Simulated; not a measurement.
# PdTm, PBE: a self-consistent calculation at fixed positions

Program: an electronic-structure code (development build), plane waves with its own PAW datasets. The cell matches entry 1523877 of the Crystallography Open Database, at 1.020 times its volume per atom.

## Input

Lengths are in Å, energies in eV and positions fractional. Keys for the starting density, mixing and convergence are left out.

```yaml
crystal:
  lattice:
    - [3.45978656, 0.0, 0.0]
    - [0.0, 3.45978656, 0.0]
    - [0.0, 0.0, 3.45978656]
  atoms:
    - { symbol: Pd, position: [0.0, 0.0, 0.0], spin: 1.0 }
    - { symbol: Tm, position: [0.5, 0.5, 0.5], spin: -2.0 }
kpoints:
  mp_grid: { grid: [5, 5, 5], shift: [0.5, 0.5, 0.5] }
magnetization:
  spin_polarized: true
scf:
  occupations: { method: fermi_dirac }
hamiltonian:
  pseudopotentials: { kind: paw }
  xc: pbe
basis:
  ecutwfc: 420
```

## Result

- Free energy: -19886.0656 eV per cell, -9943.0328 eV per atom (its zero depends on the PAW datasets)
- Energy extrapolated to zero smearing: -19885.9437 eV per cell
- Valence electrons: 41
- k-points at the start of the run: 63 (the crystal's symmetry wasn't imposed)
- Spin: collinear
- Total spin moment of the cell: about -1.4 μB

Electrons near each atom are the smooth valence density's integral over a sphere (radii in Å: Pd 1.40, Tm 1.40). The spheres may overlap, only waves up to 11 Å⁻¹ are summed, and the values aren't ionic charges. The spin moments are the program's own, from other spheres that don't overlap.

| Atom | Electrons | Spin moment, μB |
|---|---|---|
| Pd 1 | 17.30 | -0.02 |
| Tm 2 | 20.88 | -1.46 |

Long-wave Fourier components of the smooth valence density, as its integral over the cell times exp(-iG·r), in electrons:

| h k l | d, Å | Re | Im |
|---|---|---|---|
| 0 0 1 | 3.460 | -4.01 | 0.00 |
| 0 1 0 | 3.460 | -4.01 | 0.00 |
| 1 0 0 | 3.460 | -4.01 | 0.00 |
| 0 1 1 | 2.446 | 23.4 | 0.00 |
| 0 1 -1 | 2.446 | 23.4 | 0.00 |
| 1 0 1 | 2.446 | 23.4 | 0.00 |
| 1 0 -1 | 2.446 | 23.4 | 0.00 |
| 1 1 0 | 2.446 | 23.4 | 0.00 |
| 1 -1 0 | 2.446 | 23.4 | 0.00 |
| 1 1 1 | 1.998 | -4.30 | 0.00 |
| 1 1 -1 | 1.998 | -4.30 | 0.00 |
| 1 -1 1 | 1.998 | -4.30 | 0.00 |
| 1 -1 -1 | 1.998 | -4.30 | 0.00 |
| 0 0 2 | 1.730 | 15.6 | 0.00 |

This state isn't known to be the ground state. An open f shell has many self-consistent states, and a run often ends in a higher one.
